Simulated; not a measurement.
# MnO3Pb, PBE: a self-consistent calculation at fixed positions

Program: an electronic-structure code (development build), plane waves with its own PAW datasets. The cell is a known structure type with other elements put in, at an estimated volume. It was generated, and needn't be a real material.

## Input

Lengths are in Å, energies in eV and positions fractional. Keys for the starting density, mixing and convergence are left out.

```yaml
crystal:
  lattice:
    - [3.85631946, 0.0, 0.0]
    - [0.0, 3.85631946, 0.0]
    - [0.0, 0.0, 3.85631946]
  atoms:
    - { symbol: Mn, position: [0.0, 0.0, 0.0], spin: 3.0 }
    - { symbol: O, position: [0.5, 0.0, 0.0] }
    - { symbol: O, position: [0.0, 0.5, 0.0] }
    - { symbol: O, position: [0.0, 0.0, 0.5] }
    - { symbol: Pb, position: [0.5, 0.5, 0.5] }
kpoints:
  mp_grid: { grid: [5, 5, 5], shift: [0.0, 0.0, 0.0] }
magnetization:
  spin_polarized: true
scf:
  occupations: { method: fermi_dirac, width: 0.0452 }
hamiltonian:
  pseudopotentials: { kind: paw }
  xc: pbe
basis:
  ecutwfc: 420
```

## Result

- Free energy: -17506.9511 eV per cell, -3501.3902 eV per atom (its zero depends on the PAW datasets)
- Energy extrapolated to zero smearing: -17506.9453 eV per cell
- Valence electrons: 47
- k-points at the start of the run: 10
- Spin: collinear
- Total spin moment of the cell: about 3.0 μB

Electrons near each atom are the smooth valence density's integral over a sphere (radii in Å: Mn 1.40, O 0.95, Pb 1.40). The spheres may overlap, only waves up to 11 Å⁻¹ are summed, and the values aren't ionic charges. The spin moments are the program's own, from other spheres that don't overlap.

| Atom | Electrons | Spin moment, μB |
|---|---|---|
| Mn 1 | 15.53 | 2.53 |
| O 2 | 5.66 | 0.03 |
| O 3 | 5.66 | 0.03 |
| O 4 | 5.66 | 0.03 |
| Pb 5 | 11.80 | -0.01 |

Long-wave Fourier components of the smooth valence density, as the integral over the cell of the density times exp(-iG·r), in electrons:

| h k l | d, Å | Re | Im |
|---|---|---|---|
| 0 0 1 | 3.856 | 7.41 | 0.00 |
| 0 1 0 | 3.856 | 7.41 | 0.00 |
| 1 0 0 | 3.856 | 7.41 | 0.00 |
| 0 1 1 | 2.727 | 12.1 | 0.00 |
| 0 1 -1 | 2.727 | 12.1 | 0.00 |
| 1 0 1 | 2.727 | 12.1 | 0.00 |
| 1 0 -1 | 2.727 | 12.1 | 0.00 |
| 1 1 0 | 2.727 | 12.1 | 0.00 |
| 1 -1 0 | 2.727 | 12.1 | 0.00 |
| 1 1 1 | 2.226 | -7.25 | 0.00 |
| 1 1 -1 | 2.226 | -7.25 | 0.00 |
| 1 -1 1 | 2.226 | -7.25 | 0.00 |
| 1 -1 -1 | 2.226 | -7.25 | 0.00 |
| 0 0 2 | 1.928 | 19.7 | 0.00 |

This state isn't known to be the ground state.
